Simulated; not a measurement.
# Ba2Br2F2, RPBE: a self-consistent calculation at fixed positions

Program: an electronic-structure code (development build), plane waves with its own PAW datasets. The cell is disordered. It was generated, and needn't be a real material.

## Input

Lengths are in Å, energies in eV and positions fractional. Keys for the starting density, mixing and convergence are left out.

```yaml
crystal:
  lattice:
    - [5.411371, -0.574505, -0.478146]
    - [0.004232, 5.11518, -0.020579]
    - [0.903406, 0.039167, 5.434124]
  atoms:
    - { symbol: Ba, position: [0.661868, 0.764991, 0.687206] }
    - { symbol: Ba, position: [0.200618, 0.83088, 0.211023] }
    - { symbol: Br, position: [0.877658, 0.30361, 0.978555] }
    - { symbol: Br, position: [0.930222, 0.297802, 0.44796] }
    - { symbol: F, position: [0.184454, 0.970229, 0.716143] }
    - { symbol: F, position: [0.467877, 0.31971, 0.07912] }
kpoints:
  mp_grid: { grid: [4, 4, 4], shift: [0.0, 0.5, 0.0] }
magnetization:
  spin_polarized: false
scf:
  occupations: { method: fermi_dirac }
  lower_state_search: "off"
hamiltonian:
  pseudopotentials: { kind: paw }
  xc: rpbe
basis:
  ecutwfc: 420
```

## Result

- Free energy: -19123.4164 eV per cell, -3187.2361 eV per atom (its zero depends on the PAW datasets)
- Energy extrapolated to zero smearing: -19123.3930 eV per cell
- Valence electrons: 48
- k-points at the start of the run: 32
- Spin: not polarised

Electrons near each atom are the smooth valence density's integral over a sphere (radii in Å: Ba 1.40, Br 1.40, F 0.96). The spheres may overlap, only waves up to 11 Å⁻¹ are summed, and the values aren't ionic charges.

| Atom | Electrons |
|---|---|
| Ba 1 | 7.36 |
| Ba 2 | 7.35 |
| Br 3 | 6.21 |
| Br 4 | 6.22 |
| F 5 | 6.67 |
| F 6 | 6.68 |

Long-wave Fourier components of the smooth valence density, as its integral over the cell times exp(-iG·r), in electrons:

| h k l | d, Å | Re | Im |
|---|---|---|---|
| 0 0 1 | 5.493 | 3.85 | 1.98 |
| 1 0 0 | 5.417 | 3.53 | -2.06 |
| 0 1 0 | 5.087 | 4.09 | -2.76 |
| 1 0 1 | 4.013 | -8.83 | -1.10 |
| 1 -1 0 | 3.918 | -0.90 | -6.71 |
| 0 1 1 | 3.753 | -8.17 | -0.60 |
| 1 0 -1 | 3.718 | -2.00 | -2.29 |
| 0 1 -1 | 3.712 | 1.36 | -11.5 |
| 1 1 0 | 3.529 | 7.07 | -9.00 |
| 1 -1 1 | 3.262 | -0.95 | 0.07 |
| 1 -1 -1 | 3.122 | 1.18 | -10.0 |
| 1 1 1 | 3.050 | 10.7 | 2.53 |
| 1 1 -1 | 2.894 | -4.13 | 9.41 |
| 0 0 2 | 2.746 | -2.28 | -7.84 |

This state isn't known to be the ground state.
